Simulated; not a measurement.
# Bi2Mg2Ba, r2SCAN: a self-consistent calculation at fixed positions

Program: an electronic-structure code (development build), plane waves with its own PAW datasets. The cell is strained, with displaced atoms. It was generated, and needn't be a real material.

## Input

Lengths are in Å, energies in eV and positions fractional. Keys for the starting density, mixing and convergence are left out.

```yaml
crystal:
  lattice:
    - [2.412706, 4.214992, -0.075037]
    - [-2.489177, 4.259143, -0.020746]
    - [-0.091826, -0.093533, 8.325551]
  atoms:
    - { symbol: Bi, position: [0.329155, 0.387052, 0.264767] }
    - { symbol: Bi, position: [0.664506, 0.707867, 0.752405] }
    - { symbol: Mg, position: [0.381685, 0.292303, 0.636289] }
    - { symbol: Mg, position: [0.595906, 0.675661, 0.391522] }
    - { symbol: Ba, position: [0.965113, 0.051194, 0.010415] }
kpoints:
  mp_grid: { grid: [4, 4, 2], shift: [0.0, 0.5, 0.5] }
magnetization:
  spin_polarized: false
scf:
  occupations: { method: fermi_dirac }
  lower_state_search: "off"
hamiltonian:
  pseudopotentials: { kind: paw }
  xc: r2scan
basis:
  ecutwfc: 500
```

## Result

- Free energy: -34642.6582 eV per cell, -6928.5316 eV per atom (its zero depends on the PAW datasets)
- Energy extrapolated to zero smearing: -34642.6580 eV per cell
- Valence electrons: 60
- k-points at the start of the run: 16
- Spin: not polarised

Electrons near each atom are the smooth valence density's integral over a sphere (radii in Å: Bi 1.40, Mg 1.40, Ba 1.40). The spheres may overlap, only waves up to 11 Å⁻¹ are summed, and the values aren't ionic charges.

| Atom | Electrons |
|---|---|
| Bi 1 | 13.08 |
| Bi 2 | 13.07 |
| Mg 3 | 8.81 |
| Mg 4 | 8.86 |
| Ba 5 | 7.35 |

Long-wave Fourier components of the smooth valence density, as the integral over the cell of the density times exp(-iG·r), in electrons:

| h k l | d, Å | Re | Im |
|---|---|---|---|
| 0 0 1 | 8.322 | -6.07 | 0.66 |
| 0 1 0 | 4.276 | -11.5 | 1.08 |
| 1 1 0 | 4.236 | -9.02 | 1.44 |
| 1 0 0 | 4.208 | -17.8 | 0.09 |
| 0 0 2 | 4.161 | -15.2 | 1.49 |
| 0 1 1 | 3.816 | 3.10 | 4.01 |
| 1 1 -1 | 3.810 | 1.22 | 7.12 |
| 1 0 -1 | 3.803 | 24.2 | 2.98 |
| 0 1 -1 | 3.791 | 15.4 | -6.55 |
| 1 1 1 | 3.741 | 14.5 | -7.18 |
| 1 0 1 | 3.710 | 3.39 | 1.03 |
| 1 0 -2 | 3.005 | 18.1 | 4.06 |
| 1 1 -2 | 3.003 | -0.93 | -5.99 |
| 0 1 2 | 2.994 | -1.54 | -4.26 |

This state isn't known to be the ground state.
